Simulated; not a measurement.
# Si2Se2Zr2Ti2Ge2Tb2, PBE: a self-consistent calculation at fixed positions

Program: an electronic-structure code (development build), plane waves with its own PAW datasets. The cell is a stack of two films. It was generated, and needn't be a real material.

## Input

Lengths are in Å, energies in eV and positions fractional. Keys for the starting density, mixing and convergence are left out.

```yaml
crystal:
  lattice:
    - [7.847381, 0.056839, -0.027578]
    - [0.027231, 3.692399, 0.044717]
    - [-0.029461, 0.099713, 8.31391]
  atoms:
    - { symbol: Si, position: [0.145353, 0.465327, 0.315384] }
    - { symbol: Si, position: [0.13683, 0.00364, 0.104744] }
    - { symbol: Se, position: [0.759956, 0.98206, 0.327009] }
    - { symbol: Se, position: [0.513033, 0.471191, 0.1088] }
    - { symbol: Zr, position: [0.393358, 0.001279, 0.313411] }
    - { symbol: Zr, position: [0.880883, 0.472297, 0.093113] }
    - { symbol: Ti, position: [0.815384, 0.068379, 0.823699] }
    - { symbol: Ti, position: [0.81674, 0.629334, 0.580173] }
    - { symbol: Ge, position: [0.061113, 0.628194, 0.828893] }
    - { symbol: Ge, position: [0.582169, 0.132154, 0.591045] }
    - { symbol: Tb, position: [0.464057, 0.629905, 0.821042] }
    - { symbol: Tb, position: [0.164503, 0.121243, 0.583114] }
kpoints:
  mp_grid: { grid: [3, 5, 2], shift: [0.5, 0.0, 0.5] }
magnetization:
  spin_polarized: false
scf:
  occupations: { method: fermi_dirac }
  lower_state_search: "off"
hamiltonian:
  pseudopotentials: { kind: paw }
  xc: pbe
basis:
  ecutwfc: 420
```

## Result

- Free energy: -54048.1157 eV per cell, -4504.0096 eV per atom (its zero depends on the PAW datasets)
- Energy extrapolated to zero smearing: -54047.2534 eV per cell
- Valence electrons: 154
- k-points at the start of the run: 15
- Spin: not polarised

Electrons near each atom are the smooth valence density's integral over a sphere (radii in Å: Si 1.40, Se 1.40, Zr 1.40, Ti 1.40, Ge 1.40, Tb 1.40). The spheres may overlap, only waves up to 11 Å⁻¹ are summed, and the values aren't ionic charges.

| Atom | Electrons |
|---|---|
| Si 1 | 3.61 |
| Si 2 | 3.38 |
| Se 3 | 15.15 |
| Se 4 | 15.30 |
| Zr 5 | 10.23 |
| Zr 6 | 10.19 |
| Ti 7 | 11.02 |
| Ti 8 | 10.99 |
| Ge 9 | 13.20 |
| Ge 10 | 13.23 |
| Tb 11 | 17.06 |
| Tb 12 | 17.07 |

Long-wave Fourier components of the smooth valence density, as its integral over the cell times exp(-iG·r), in electrons:

| h k l | d, Å | Re | Im |
|---|---|---|---|
| 0 0 1 | 8.312 | -6.39 | 14.7 |
| 1 0 0 | 7.847 | -8.68 | 14.5 |
| 1 0 -1 | 5.727 | -8.94 | -7.92 |
| 1 0 1 | 5.685 | 2.89 | 8.75 |
| 0 0 2 | 4.156 | -12.1 | -6.75 |
| 2 0 0 | 3.923 | 9.26 | 0.40 |
| 0 1 0 | 3.691 | 2.33 | 0.34 |
| 1 0 -2 | 3.684 | 5.21 | -5.07 |
| 1 0 2 | 3.662 | 4.24 | 2.84 |
| 2 0 -1 | 3.558 | 14.9 | 3.10 |
| 2 0 1 | 3.538 | 38.0 | 25.7 |
| 0 1 1 | 3.404 | -41.4 | 4.85 |
| 1 1 0 | 3.359 | 1.41 | 6.11 |
| 0 1 -1 | 3.344 | -26.1 | 18.9 |

This state isn't known to be the ground state.
